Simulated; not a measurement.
# Lu2O6B2, r2SCAN: a self-consistent calculation at fixed positions

Program: an electronic-structure code (development build), plane waves with its own PAW datasets. The cell is a known structure type with other elements put in, at an estimated volume, with no exact symmetry. It was generated, and needn't be a real material.

## Input

Lengths are in Å, energies in eV and positions fractional. Keys for the starting density, mixing and convergence are left out.

```yaml
crystal:
  lattice:
    - [2.3871784, 4.10087473, 0.0941443]
    - [-2.5056387, 4.16926697, 0.00382919]
    - [-2.36685795, 1.47473937, 5.2405747]
  atoms:
    - { symbol: Lu, position: [0.009757, 0.003517, 0.993329] }
    - { symbol: Lu, position: [0.489312, 0.996331, 0.499883] }
    - { symbol: O, position: [0.989649, 0.771102, 0.747746] }
    - { symbol: O, position: [0.240474, 0.220377, 0.754194] }
    - { symbol: O, position: [0.520153, 0.499093, 0.752511] }
    - { symbol: O, position: [0.016776, 0.230274, 0.252317] }
    - { symbol: O, position: [0.758883, 0.754905, 0.261788] }
    - { symbol: O, position: [0.485793, 0.490546, 0.241993] }
    - { symbol: B, position: [0.258606, 0.500906, 0.73404] }
    - { symbol: B, position: [0.733789, 0.511779, 0.244321] }
kpoints:
  mp_grid: { grid: [5, 5, 4], shift: [0.5, 0.0, 0.5] }
magnetization:
  spin_polarized: false
scf:
  occupations: { method: fermi_dirac }
  lower_state_search: "off"
hamiltonian:
  pseudopotentials: { kind: paw }
  xc: r2scan
basis:
  ecutwfc: 500
```

## Result

- Free energy: -33227.9138 eV per cell, -3322.7914 eV per atom (its zero depends on the PAW datasets)
- Energy extrapolated to zero smearing: -33227.9138 eV per cell
- Valence electrons: 92
- k-points at the start of the run: 50
- Spin: not polarised

Electrons near each atom are the smooth valence density's integral over a sphere (radii in Å: Lu 1.40, O 0.95, B 1.15). The spheres may overlap, only waves up to 11 Å⁻¹ are summed, and the values aren't ionic charges.

| Atom | Electrons |
|---|---|
| Lu 1 | 23.14 |
| Lu 2 | 23.06 |
| O 3 | 5.97 |
| O 4 | 6.03 |
| O 5 | 6.10 |
| O 6 | 5.98 |
| O 7 | 6.05 |
| O 8 | 6.10 |
| B 9 | 6.17 |
| B 10 | 6.57 |

Long-wave Fourier components of the smooth valence density, as the integral over the cell of the density times exp(-iG·r), in electrons:

| h k l | d, Å | Re | Im |
|---|---|---|---|
| 0 0 1 | 5.266 | -0.20 | 0.85 |
| 0 1 1 | 4.094 | -0.47 | 0.24 |
| 1 0 0 | 4.063 | 0.44 | -2.54 |
| 1 1 0 | 3.975 | 0.68 | -4.11 |
| 0 1 0 | 3.783 | 27.5 | -0.11 |
| 1 1 1 | 3.699 | 28.4 | 1.18 |
| 1 0 -1 | 3.612 | 26.1 | -1.17 |
| 1 0 1 | 2.928 | 42.9 | 0.58 |
| 0 1 2 | 2.868 | 42.2 | 2.25 |
| 1 1 -1 | 2.821 | 41.7 | -1.11 |
| 0 0 2 | 2.633 | 4.72 | 1.64 |
| 0 1 -1 | 2.563 | -0.08 | -2.44 |
| 1 1 2 | 2.540 | -0.07 | -1.95 |
| 1 0 -2 | 2.463 | 0.06 | -3.50 |

This state isn't known to be the ground state.
